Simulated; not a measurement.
# SeY, a composed functional: a self-consistent calculation at fixed positions

Program: an electronic-structure code (development build), plane waves with its own PAW datasets. The cell matches entry 1527462 of the Crystallography Open Database, at 0.978 times its volume per atom.

## Input

Lengths are in Å, energies in eV and positions fractional. Keys for the starting density, mixing and convergence are left out.

```yaml
crystal:
  lattice:
    - [0.0, 2.85337532, 2.85337532]
    - [2.85337532, 0.0, 2.85337532]
    - [2.85337532, 2.85337532, 0.0]
  atoms:
    - { symbol: Se, position: [0.5, 0.5, 0.5] }
    - { symbol: "Y", position: [0.0, 0.0, 0.0] }
kpoints:
  mp_grid: { grid: [6, 6, 6], shift: [0.0, 0.0, 0.0] }
magnetization:
  spin_polarized: false
scf:
  occupations: { method: fermi_dirac, width: 0.1463 }
  lower_state_search: "off"
hamiltonian:
  pseudopotentials: { kind: paw }
  xc: { exchange: pbe, correlation: lda }
basis:
  ecutwfc: 420
```

## Result

- Free energy: -9403.1993 eV per cell, -4701.5996 eV per atom (its zero depends on the PAW datasets)
- Energy extrapolated to zero smearing: -9403.1702 eV per cell
- Valence electrons: 27
- k-points at the start of the run: 16
- Spin: not polarised

Electrons near each atom are the smooth valence density's integral over a sphere (radii in Å: Se 1.40, Y 1.40). The spheres may overlap, only waves up to 11 Å⁻¹ are summed, and the values aren't ionic charges.

| Atom | Electrons |
|---|---|
| Se 1 | 15.33 |
| Y 2 | 8.91 |

Long-wave Fourier components of the smooth valence density, as its integral over the cell times exp(-iG·r), in electrons:

| h k l | d, Å | Re | Im |
|---|---|---|---|
| 0 1 0 | 3.295 | -5.79 | 0.00 |
| 1 0 0 | 3.295 | -5.79 | 0.00 |
| 0 0 1 | 3.295 | -5.79 | 0.00 |
| 1 1 1 | 3.295 | -5.79 | 0.00 |
| 0 1 1 | 2.853 | 15.6 | 0.00 |
| 1 0 1 | 2.853 | 15.6 | 0.00 |
| 1 1 0 | 2.853 | 15.6 | 0.00 |
| 1 -1 0 | 2.018 | 10.8 | 0.00 |
| 0 1 -1 | 2.018 | 10.8 | 0.00 |
| 1 0 -1 | 2.018 | 10.8 | 0.00 |
| 1 2 1 | 2.018 | 10.8 | 0.00 |
| 2 1 1 | 2.018 | 10.8 | 0.00 |
| 1 1 2 | 2.018 | 10.8 | 0.00 |
| 0 2 1 | 1.721 | -4.57 | 0.00 |

This state isn't known to be the ground state.
